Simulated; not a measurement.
# Er4F12, a composed functional: a self-consistent calculation at fixed positions

Program: an electronic-structure code (development build), plane waves with its own PAW datasets. The cell is a slab in vacuum. It was generated, and needn't be a real material.

## Input

Lengths are in Å, energies in eV and positions fractional. Keys for the starting density, mixing and convergence are left out.

```yaml
crystal:
  lattice:
    - [4.328222, 0.0, 0.0]
    - [0.042725, 9.291489, 0.0]
    - [0.0, 0.0, 16.925292]
  atoms:
    - { symbol: Er, position: [0.066596, 0.049247, 0.17449] }
    - { symbol: Er, position: [0.500195, 0.65018, 0.257195] }
    - { symbol: Er, position: [0.467251, 0.803074, 0.036331] }
    - { symbol: Er, position: [0.87738, 0.423447, 0.09676] }
    - { symbol: F, position: [0.590811, 0.078089, 0.208765] }
    - { symbol: F, position: [0.101401, 0.603916, 0.199733] }
    - { symbol: F, position: [0.906873, 0.903152, 0.0828] }
    - { symbol: F, position: [0.437923, 0.33296, 0.067086] }
    - { symbol: F, position: [0.350131, 0.031135, 0.056568] }
    - { symbol: F, position: [0.873285, 0.183585, 0.070619] }
    - { symbol: F, position: [0.164266, 0.654037, 0.031873] }
    - { symbol: F, position: [0.656767, 0.6365, 0.114452] }
    - { symbol: F, position: [0.657697, 0.421048, 0.208333] }
    - { symbol: F, position: [0.128452, 0.286085, 0.197187] }
    - { symbol: F, position: [0.84014, 0.857433, 0.258781] }
    - { symbol: F, position: [0.411537, 0.857319, 0.159746] }
kpoints:
  mp_grid: { grid: [4, 2, 1], shift: [0.5, 0.0, 0.0] }
magnetization:
  spin_polarized: false
scf:
  occupations: { method: fermi_dirac }
  lower_state_search: standard
hamiltonian:
  pseudopotentials: { kind: paw }
  xc: { exchange: r2scan, correlation: pbe }
basis:
  ecutwfc: 500
```

## Result

- Free energy: -58115.9178 eV per cell, -3632.2449 eV per atom (its zero depends on the PAW datasets)
- Energy extrapolated to zero smearing: -58115.1241 eV per cell
- Valence electrons: 172
- k-points at the start of the run: 4
- Spin: not polarised

Electrons near each atom are the smooth valence density's integral over a sphere (radii in Å: Er 1.40, F 0.96). The spheres may overlap, only waves up to 11 Å⁻¹ are summed, and the values aren't ionic charges.

| Atom | Electrons |
|---|---|
| Er 1 | 19.76 |
| Er 2 | 19.83 |
| Er 3 | 20.19 |
| Er 4 | 19.83 |
| F 5 | 6.75 |
| F 6 | 6.78 |
| F 7 | 6.78 |
| F 8 | 6.72 |
| F 9 | 6.73 |
| F 10 | 6.71 |
| F 11 | 6.82 |
| F 12 | 6.80 |
| F 13 | 6.76 |
| F 14 | 6.72 |
| F 15 | 6.71 |
| F 16 | 6.78 |

Long-wave Fourier components of the smooth valence density, as the integral over the cell of the density times exp(-iG·r), in electrons:

| h k l | d, Å | Re | Im |
|---|---|---|---|
| 0 0 1 | 16.925 | 96.5 | -115 |
| 0 1 0 | 9.291 | 1.30 | 22.7 |
| 0 0 2 | 8.463 | -14.7 | -94.3 |
| 0 1 1 | 8.145 | 16.2 | 8.55 |
| 0 1 -1 | 8.145 | -7.58 | 6.93 |
| 0 1 2 | 6.256 | -3.13 | -4.72 |
| 0 1 -2 | 6.256 | 9.45 | 4.54 |
| 0 0 3 | 5.642 | -23.5 | -20.6 |
| 0 1 3 | 4.822 | -16.3 | 21.1 |
| 0 1 -3 | 4.822 | 5.77 | 24.1 |
| 0 2 0 | 4.646 | 2.45 | -0.30 |
| 0 2 1 | 4.480 | -10.3 | 4.32 |
| 0 2 -1 | 4.480 | 8.36 | 22.2 |
| 1 0 0 | 4.328 | -7.54 | 4.26 |

This state isn't known to be the ground state. Spin polarisation was switched off, and a magnetic state may lie much lower.
